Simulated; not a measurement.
# O4S4La4Cu4, PBE +U: a self-consistent calculation at fixed positions

Program: an electronic-structure code (development build), plane waves with its own PAW datasets. The cell is strained, with displaced atoms. It was generated, and needn't be a real material.

## Input

Lengths are in Å, energies in eV and positions fractional. Keys for the starting density, mixing and convergence are left out.

```yaml
crystal:
  lattice:
    - [8.044985, 0.008978, -0.055305]
    - [0.004489, 4.028815, 0.019331]
    - [3.963555, 0.04569, 8.483349]
  atoms:
    - { symbol: O, position: [0.113828, 0.695902, 0.005841] }
    - { symbol: O, position: [0.627487, 0.726573, 0.966274] }
    - { symbol: O, position: [0.367989, 0.230453, 0.019457] }
    - { symbol: O, position: [0.875377, 0.213803, 0.003401] }
    - { symbol: S, position: [0.279843, 0.258633, 0.669379] }
    - { symbol: S, position: [0.780568, 0.286455, 0.653229] }
    - { symbol: S, position: [0.221806, 0.747006, 0.327955] }
    - { symbol: S, position: [0.729728, 0.829048, 0.327236] }
    - { symbol: La, position: [0.069489, 0.257025, 0.145265] }
    - { symbol: La, position: [0.538683, 0.271972, 0.14764] }
    - { symbol: La, position: [0.466579, 0.69233, 0.841839] }
    - { symbol: La, position: [0.926776, 0.773134, 0.85485] }
    - { symbol: Cu, position: [0.366958, 0.799653, 0.509433] }
    - { symbol: Cu, position: [0.885237, 0.742969, 0.476401] }
    - { symbol: Cu, position: [0.129876, 0.252452, 0.506121] }
    - { symbol: Cu, position: [0.664305, 0.245181, 0.496246] }
kpoints:
  mp_grid: { grid: [3, 5, 2], shift: [0.5, 0.0, 0.5] }
magnetization:
  spin_polarized: true
scf:
  occupations: { method: gaussian, width: 0.0678 }
hamiltonian:
  pseudopotentials: { kind: paw }
  xc: pbe
  hubbard:
    projectors: all-electron-ortho-atomic
    sites: [{ species: Cu, l: d, u: 3.79, j: 0.84 }]
basis:
  ecutwfc: 420
```

## Result

- Free energy: -57398.5356 eV per cell, -3587.4085 eV per atom (its zero depends on the PAW datasets)
- Energy extrapolated to zero smearing: -57398.5356 eV per cell
- Valence electrons: 168
- k-points at the start of the run: 15
- Spin: collinear, with every site's spin moment under 0.01 μB

Electrons near each atom are the smooth valence density's integral over a sphere (radii in Å: O 0.95, S 1.32, La 1.40, Cu 1.40). The spheres may overlap, only waves up to 11 Å⁻¹ are summed, and the values aren't ionic charges.

| Atom | Electrons |
|---|---|
| O 1 | 5.70 |
| O 2 | 5.81 |
| O 3 | 5.77 |
| O 4 | 5.70 |
| S 5 | 5.38 |
| S 6 | 5.61 |
| S 7 | 5.41 |
| S 8 | 5.43 |
| La 9 | 8.45 |
| La 10 | 8.32 |
| La 11 | 8.38 |
| La 12 | 8.37 |
| Cu 13 | 18.50 |
| Cu 14 | 18.66 |
| Cu 15 | 18.52 |
| Cu 16 | 18.93 |

Long-wave Fourier components of the smooth valence density, as the integral over the cell of the density times exp(-iG·r), in electrons:

| h k l | d, Å | Re | Im |
|---|---|---|---|
| 0 0 1 | 8.510 | -38.1 | -1.22 |
| 1 0 0 | 7.312 | 4.19 | 1.52 |
| 1 0 1 | 7.234 | -4.51 | -4.12 |
| 1 0 -1 | 4.667 | -3.55 | 2.40 |
| 1 0 2 | 4.606 | -5.37 | 3.99 |
| 0 0 2 | 4.255 | 70.0 | 1.82 |
| 0 1 0 | 4.029 | 2.14 | -1.74 |
| 2 0 1 | 4.022 | 13.6 | -1.79 |
| 2 0 0 | 3.656 | -4.78 | 2.08 |
| 0 1 1 | 3.655 | -11.6 | -1.58 |
| 0 1 -1 | 3.628 | -1.25 | 3.07 |
| 2 0 2 | 3.617 | -14.8 | 1.66 |
| 1 -1 0 | 3.532 | -2.04 | -0.18 |
| 1 1 1 | 3.529 | 6.80 | 7.68 |

This state isn't known to be the ground state.
